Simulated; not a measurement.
# MnAs, a composed functional: a self-consistent calculation at fixed positions

Program: an electronic-structure code (development build), plane waves with its own PAW datasets. The cell is a known structure type with other elements put in, at an estimated volume. It was generated, and needn't be a real material.

## Input

Lengths are in Å, energies in eV and positions fractional. Keys for the starting density, mixing and convergence are left out.

```yaml
crystal:
  lattice:
    - [0.0, 2.628342, 2.628342]
    - [2.628342, 0.0, 2.628342]
    - [2.628342, 2.628342, 0.0]
  atoms:
    - { symbol: Mn, position: [0.0, 0.0, 0.0] }
    - { symbol: As, position: [0.25, 0.25, 0.25] }
kpoints:
  mp_grid: { grid: [4, 4, 4], shift: [0, 0, 0] }
magnetization:
  spin_polarized: false
scf:
  occupations: { method: fermi_dirac, width: 0.0725 }
hamiltonian:
  pseudopotentials: { kind: paw }
  xc: { exchange: pbe, correlation: pbe, exx: { coeff: 0.284 } }
basis:
  ecutwfc: 420
```

## Result

The hybrid ran on the mesh above. Its free energy and density were then corrected to a 6×6×6 mesh, by adding the change that a PBE run showed between the two meshes.

- Free energy: -8752.5784 eV per cell, -4376.2892 eV per atom (its zero depends on the PAW datasets)
- Valence electrons: 30
- k-points at the start of the run: 8
- Spin: not polarised

Electrons near each atom are the smooth valence density's integral over a sphere (radii in Å: Mn 1.40, As 1.40). The spheres may overlap, only waves up to 11 Å⁻¹ are summed, and the values aren't ionic charges.

| Atom | Electrons |
|---|---|
| Mn 1 | 14.93 |
| As 2 | 14.68 |

Long-wave Fourier components of the smooth valence density, as its integral over the cell times exp(-iG·r), in electrons:

| h k l | d, Å | Re | Im |
|---|---|---|---|
| 0 0 1 | 3.035 | 10.5 | -10.2 |
| 0 1 0 | 3.035 | 10.5 | -10.2 |
| 1 0 0 | 3.035 | 10.5 | -10.2 |
| 1 1 1 | 3.035 | 10.5 | 10.2 |
| 0 1 1 | 2.628 | 0.41 | 0.00 |
| 1 0 1 | 2.628 | 0.41 | 0.00 |
| 1 1 0 | 2.628 | 0.41 | 0.00 |
| 0 1 -1 | 1.859 | 13.5 | 0.00 |
| 1 0 -1 | 1.859 | 13.5 | 0.00 |
| 1 1 2 | 1.859 | 13.5 | 0.00 |
| 1 2 1 | 1.859 | 13.5 | 0.00 |
| 1 -1 0 | 1.859 | 13.5 | 0.00 |
| 2 1 1 | 1.859 | 13.5 | 0.00 |
| 0 1 2 | 1.585 | 5.65 | 5.36 |

This state isn't known to be the ground state.
